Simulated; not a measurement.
# P2V6, PBE: a self-consistent calculation at fixed positions

Program: an electronic-structure code (development build), plane waves with its own PAW datasets. The cell is a known structure type with other elements put in, at an estimated volume. It was generated, and needn't be a real material.

## Input

Lengths are in Å, energies in eV and positions fractional. Keys for the starting density, mixing and convergence are left out.

```yaml
crystal:
  lattice:
    - [4.634604, 0.0, 0.0]
    - [0.0, 4.634604, 0.0]
    - [0.0, 0.0, 4.634604]
  atoms:
    - { symbol: P, position: [0.0, 0.0, 0.0] }
    - { symbol: P, position: [0.5, 0.5, 0.5] }
    - { symbol: V, position: [0.25, 0.0, 0.5] }
    - { symbol: V, position: [0.5, 0.75, 0.0] }
    - { symbol: V, position: [0.75, 0.0, 0.5] }
    - { symbol: V, position: [0.5, 0.25, 0.0] }
    - { symbol: V, position: [0.0, 0.5, 0.75] }
    - { symbol: V, position: [0.0, 0.5, 0.25] }
kpoints:
  mp_grid: { grid: [4, 4, 4], shift: [0.0, 0.0, 0.0] }
magnetization:
  spin_polarized: false
scf:
  occupations: { method: fermi_dirac }
  lower_state_search: "off"
hamiltonian:
  pseudopotentials: { kind: paw }
  xc: pbe
basis:
  ecutwfc: 420
```

## Result

- Free energy: -18991.1154 eV per cell, -2373.8894 eV per atom (its zero depends on the PAW datasets)
- Energy extrapolated to zero smearing: -18991.0400 eV per cell
- Valence electrons: 88
- k-points at the start of the run: 10
- Spin: not polarised

Electrons near each atom are the smooth valence density's integral over a sphere (radii in Å: P 1.39, V 1.40). The spheres may overlap, only waves up to 11 Å⁻¹ are summed, and the values aren't ionic charges.

| Atom | Electrons |
|---|---|
| P 1 | 5.01 |
| P 2 | 5.01 |
| V 3 | 12.72 |
| V 4 | 12.72 |
| V 5 | 12.72 |
| V 6 | 12.72 |
| V 7 | 12.72 |
| V 8 | 12.72 |

Long-wave Fourier components of the smooth valence density, as the integral over the cell of the density times exp(-iG·r), in electrons:

| h k l | d, Å | Re | Im |
|---|---|---|---|
| 0 1 1 | 3.277 | -13.7 | 0.00 |
| 0 1 -1 | 3.277 | -13.7 | 0.00 |
| 1 0 1 | 3.277 | -13.7 | 0.00 |
| 1 0 -1 | 3.277 | -13.7 | 0.00 |
| 1 1 0 | 3.277 | -13.7 | 0.00 |
| 1 -1 0 | 3.277 | -13.7 | 0.00 |
| 0 0 2 | 2.317 | 15.1 | 0.00 |
| 0 2 0 | 2.317 | 15.1 | 0.00 |
| 2 0 0 | 2.317 | 15.1 | 0.00 |
| 0 1 2 | 2.073 | 23.6 | 0.00 |
| 0 1 -2 | 2.073 | 23.6 | 0.00 |
| 0 2 1 | 2.073 | -23.6 | 0.00 |
| 0 2 -1 | 2.073 | -23.6 | 0.00 |
| 1 0 2 | 2.073 | -23.6 | 0.00 |

This state isn't known to be the ground state.
